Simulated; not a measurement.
# BaAg2Pd2, LDA +U with spin-orbit coupling: a self-consistent calculation at fixed positions

Program: an electronic-structure code (development build), plane waves with its own PAW datasets. The cell is a known structure type with other elements put in, at an estimated volume. It was generated, and needn't be a real material.

## Input

Lengths are in Å, energies in eV and positions fractional. Keys for the starting density, mixing and convergence are left out.

```yaml
crystal:
  lattice:
    - [0.0, 4.06931816, 0.0]
    - [4.06931816, 0.0, 0.0]
    - [2.03465858, 2.03465858, -6.69680773]
  atoms:
    - { symbol: Ba, position: [0.0, 0.0, 0.0] }
    - { symbol: Ag, position: [0.3607, 0.3607, 0.2786] }
    - { symbol: Ag, position: [0.6393, 0.6393, 0.7214] }
    - { symbol: Pd, position: [0.75, 0.25, 0.5], spin: 1, spin_axis: [0.27915, 0.27915, -0.91878] }
    - { symbol: Pd, position: [0.25, 0.75, 0.5], spin: 1, spin_axis: [0.27915, 0.27915, -0.91878] }
kpoints:
  mp_grid: { grid: [5, 5, 3], shift: [0.0, 0.0, 0.5] }
magnetization:
  noncollinear: true
  spin_orbit: true
scf:
  occupations: { method: fermi_dirac, width: 0.0874 }
hamiltonian:
  pseudopotentials: { kind: paw_fr }
  xc: lda
  hubbard:
    projectors: all-electron-ortho-atomic
    sites: [{ species: Pd, l: d, u_eff: 1.63 }]
basis:
  ecutwfc: 420
```

## Result

- Free energy: -34397.1919 eV per cell, -6879.4384 eV per atom (its zero depends on the PAW datasets)
- Energy extrapolated to zero smearing: -34397.1664 eV per cell
- Valence electrons: 84
- k-points at the start of the run: 24
- Spin: spinor wavefunctions, with every site's spin moment under 0.01 μB

Electrons near each atom are the smooth valence density's integral over a sphere (radii in Å: Ba 1.40, Ag 1.40, Pd 1.40). The spheres may overlap, only waves up to 11 Å⁻¹ are summed, and the values aren't ionic charges.

| Atom | Electrons |
|---|---|
| Ba 1 | 7.34 |
| Ag 2 | 18.35 |
| Ag 3 | 18.35 |
| Pd 4 | 17.47 |
| Pd 5 | 17.47 |

Eigenvalues of the Hubbard occupation matrices (spin and orbital together):

- Pd 4 4d: 0.96 0.96 0.96 0.96 0.96 0.96 0.97 0.97 0.97 0.97
- Pd 5 4d: 0.96 0.96 0.96 0.96 0.96 0.96 0.97 0.97 0.97 0.97

Long-wave Fourier components of the smooth valence density, as its integral over the cell times exp(-iG·r), in electrons:

| h k l | d, Å | Re | Im |
|---|---|---|---|
| 0 0 1 | 6.697 | -31.4 | 0.00 |
| 0 1 0 | 3.894 | -13.9 | 0.00 |
| 1 0 0 | 3.894 | -13.9 | 0.00 |
| 0 1 1 | 3.894 | -13.9 | 0.00 |
| 1 0 1 | 3.894 | -13.9 | 0.00 |
| 0 0 2 | 3.348 | 3.84 | 0.00 |
| 0 1 -1 | 3.007 | 25.3 | 0.00 |
| 1 0 -1 | 3.007 | 25.3 | 0.00 |
| 0 1 2 | 3.007 | 25.3 | 0.00 |
| 1 0 2 | 3.007 | 25.3 | 0.00 |
| 1 -1 0 | 2.877 | 5.08 | 0.00 |
| 1 1 1 | 2.877 | 5.07 | 0.00 |
| 1 1 0 | 2.644 | 19.5 | 0.00 |
| 1 -1 1 | 2.644 | 19.5 | 0.00 |

This state isn't known to be the ground state.
